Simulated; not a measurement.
# N8Be4Si3, PBE: a self-consistent calculation at fixed positions

Program: an electronic-structure code (development build), plane waves with its own PAW datasets. The cell is a crystal's, with a point defect. It was generated, and needn't be a real material.

## Input

Lengths are in Å, energies in eV and positions fractional. Keys for the starting density, mixing and convergence are left out.

```yaml
crystal:
  lattice:
    - [5.035708, -0.128025, -0.002371]
    - [-0.147832, 5.627663, -0.09567]
    - [-0.002226, -0.077808, 4.662178]
  atoms:
    - { symbol: "N", position: [0.10213, 0.14472, 0.367833] }
    - { symbol: "N", position: [0.911585, 0.879872, 0.860178] }
    - { symbol: "N", position: [0.436254, 0.634255, 0.871587] }
    - { symbol: "N", position: [0.577443, 0.374179, 0.383207] }
    - { symbol: Be, position: [0.103029, 0.623947, 0.009753] }
    - { symbol: Be, position: [0.925481, 0.379781, 0.465962] }
    - { symbol: Be, position: [0.425591, 0.13541, 0.505734] }
    - { symbol: Be, position: [0.572981, 0.879535, 0.000774] }
    - { symbol: "N", position: [0.081104, 0.624603, 0.391981] }
    - { symbol: "N", position: [0.916467, 0.365929, 0.881514] }
    - { symbol: "N", position: [0.421447, 0.127852, 0.887498] }
    - { symbol: "N", position: [0.589123, 0.887882, 0.377112] }
    - { symbol: Si, position: [0.083431, 0.129829, 0.981118] }
    - { symbol: Si, position: [0.92783, 0.850072, 0.508669] }
    - { symbol: Si, position: [0.410735, 0.624412, 0.513175] }
kpoints:
  mp_grid: { grid: [4, 3, 4], shift: [0.0, 0.0, 0.5] }
magnetization:
  spin_polarized: true
scf:
  occupations: { method: fermi_dirac }
hamiltonian:
  pseudopotentials: { kind: paw }
  xc: pbe
basis:
  ecutwfc: 420
```

## Result

- Free energy: -5356.5758 eV per cell, -357.1051 eV per atom (its zero depends on the PAW datasets)
- Energy extrapolated to zero smearing: -5356.5115 eV per cell
- Valence electrons: 60
- k-points at the start of the run: 24
- Spin: collinear
- Total spin moment of the cell: about 1.1 μB

Electrons near each atom are the smooth valence density's integral over a sphere (radii in Å: N 1.02, Be 1.31, Si 1.40). The spheres may overlap, only waves up to 11 Å⁻¹ are summed, and the values aren't ionic charges. The spin moments are the program's own, from other spheres that don't overlap.

| Atom | Electrons | Spin moment, μB |
|---|---|---|
| N 1 | 5.13 | 0.01 |
| N 2 | 5.33 | -0.01 |
| N 3 | 5.02 | 0.11 |
| N 4 | 4.88 | 0.34 |
| Be 5 | 2.94 | 0.00 |
| Be 6 | 3.58 | 0.00 |
| Be 7 | 3.65 | 0.00 |
| Be 8 | 3.63 | 0.00 |
| N 9 | 5.45 | 0.01 |
| N 10 | 4.87 | 0.44 |
| N 11 | 4.84 | -0.19 |
| N 12 | 5.15 | -0.01 |
| Si 13 | 5.79 | 0.00 |
| Si 14 | 5.79 | 0.00 |
| Si 15 | 5.59 | 0.00 |

Long-wave Fourier components of the smooth valence density, as its integral over the cell times exp(-iG·r), in electrons:

| h k l | d, Å | Re | Im |
|---|---|---|---|
| 0 1 0 | 5.620 | 1.72 | 1.21 |
| 1 0 0 | 5.031 | 1.45 | -1.22 |
| 0 0 1 | 4.660 | -2.63 | 0.63 |
| 1 -1 0 | 3.848 | 1.50 | 1.92 |
| 1 1 0 | 3.655 | -1.04 | -0.31 |
| 0 1 -1 | 3.648 | 3.03 | -1.68 |
| 0 1 1 | 3.529 | 0.66 | -1.02 |
| 1 0 -1 | 3.423 | 1.46 | -0.20 |
| 1 0 1 | 3.415 | -0.02 | -0.01 |
| 1 -1 1 | 2.999 | -0.21 | 1.64 |
| 1 -1 -1 | 2.937 | 0.35 | 0.26 |
| 1 1 -1 | 2.910 | -0.14 | -3.56 |
| 1 1 1 | 2.844 | -0.38 | -0.82 |
| 0 2 0 | 2.810 | -1.26 | -0.97 |

This state isn't known to be the ground state.
